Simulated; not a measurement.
# S4Bi4Cl4, PBE with spin-orbit coupling: a self-consistent calculation at fixed positions

Program: an electronic-structure code (development build), plane waves with its own PAW datasets. The cell is a crystal's, with a point defect. It was generated, and needn't be a real material.

## Input

Lengths are in Å, energies in eV and positions fractional. Keys for the starting density, mixing and convergence are left out.

```yaml
crystal:
  lattice:
    - [7.811813, -0.004767, -0.011205]
    - [-0.002457, 4.015466, -0.027]
    - [-0.014446, -0.067523, 10.04404]
  atoms:
    - { symbol: S, position: [0.843197, 0.226199, 0.950835] }
    - { symbol: S, position: [0.678414, 0.735933, 0.436975] }
    - { symbol: S, position: [0.324581, 0.259421, 0.543358] }
    - { symbol: S, position: [0.201445, 0.769391, 0.050652] }
    - { symbol: Bi, position: [0.134507, 0.272546, 0.87415] }
    - { symbol: Bi, position: [0.378941, 0.76761, 0.375452] }
    - { symbol: Cl, position: [0.637465, 0.223277, 0.626425] }
    - { symbol: Bi, position: [0.871132, 0.722903, 0.143166] }
    - { symbol: Cl, position: [0.519202, 0.259117, 0.200685] }
    - { symbol: Bi, position: [0.988539, 0.793483, 0.68977] }
    - { symbol: Cl, position: [0.028326, 0.192318, 0.3034] }
    - { symbol: Cl, position: [0.476064, 0.732424, 0.81135] }
kpoints:
  mp_grid: { grid: [3, 5, 2], shift: [0.5, 0.0, 0.0] }
magnetization:
  noncollinear: true
  spin_orbit: true
scf:
  occupations: { method: fermi_dirac, width: 0.1099 }
hamiltonian:
  pseudopotentials: { kind: paw_fr }
  xc: pbe
basis:
  ecutwfc: 420
```

## Result

- Free energy: -57679.9703 eV per cell, -4806.6642 eV per atom (its zero depends on the PAW datasets)
- Energy extrapolated to zero smearing: -57679.7992 eV per cell
- Valence electrons: 112
- k-points at the start of the run: 16
- Spin: spinor wavefunctions, with every site's spin moment under 0.01 μB

Electrons near each atom are the smooth valence density's integral over a sphere (radii in Å: S 1.32, Bi 1.40, Cl 1.28). The spheres may overlap, only waves up to 11 Å⁻¹ are summed, and the values aren't ionic charges.

| Atom | Electrons |
|---|---|
| S 1 | 5.32 |
| S 2 | 5.13 |
| S 3 | 5.16 |
| S 4 | 5.16 |
| Bi 5 | 12.91 |
| Bi 6 | 12.81 |
| Cl 7 | 6.00 |
| Bi 8 | 12.63 |
| Cl 9 | 6.17 |
| Bi 10 | 12.77 |
| Cl 11 | 6.17 |
| Cl 12 | 6.07 |

Long-wave Fourier components of the smooth valence density, as the integral over the cell of the density times exp(-iG·r), in electrons:

| h k l | d, Å | Re | Im |
|---|---|---|---|
| 0 0 1 | 10.043 | 1.29 | -0.22 |
| 1 0 0 | 7.812 | 10.9 | -5.66 |
| 1 0 -1 | 6.175 | 13.5 | -8.07 |
| 1 0 1 | 6.158 | 22.0 | 10.9 |
| 0 0 2 | 5.022 | -9.71 | 3.45 |
| 1 0 -2 | 4.230 | -24.8 | 6.53 |
| 1 0 2 | 4.219 | 13.9 | -11.2 |
| 0 1 0 | 4.015 | 2.87 | 10.4 |
| 2 0 0 | 3.906 | 12.5 | 6.73 |
| 0 1 -1 | 3.746 | -10.9 | -6.85 |
| 0 1 1 | 3.711 | 3.67 | -5.12 |
| 2 0 -1 | 3.644 | -18.0 | -7.44 |
| 2 0 1 | 3.637 | 12.7 | 0.85 |
| 1 -1 0 | 3.573 | 6.30 | -0.78 |

A later search on this cell and these settings reached a state 2.6 meV per atom lower, so the state above isn't the ground state.
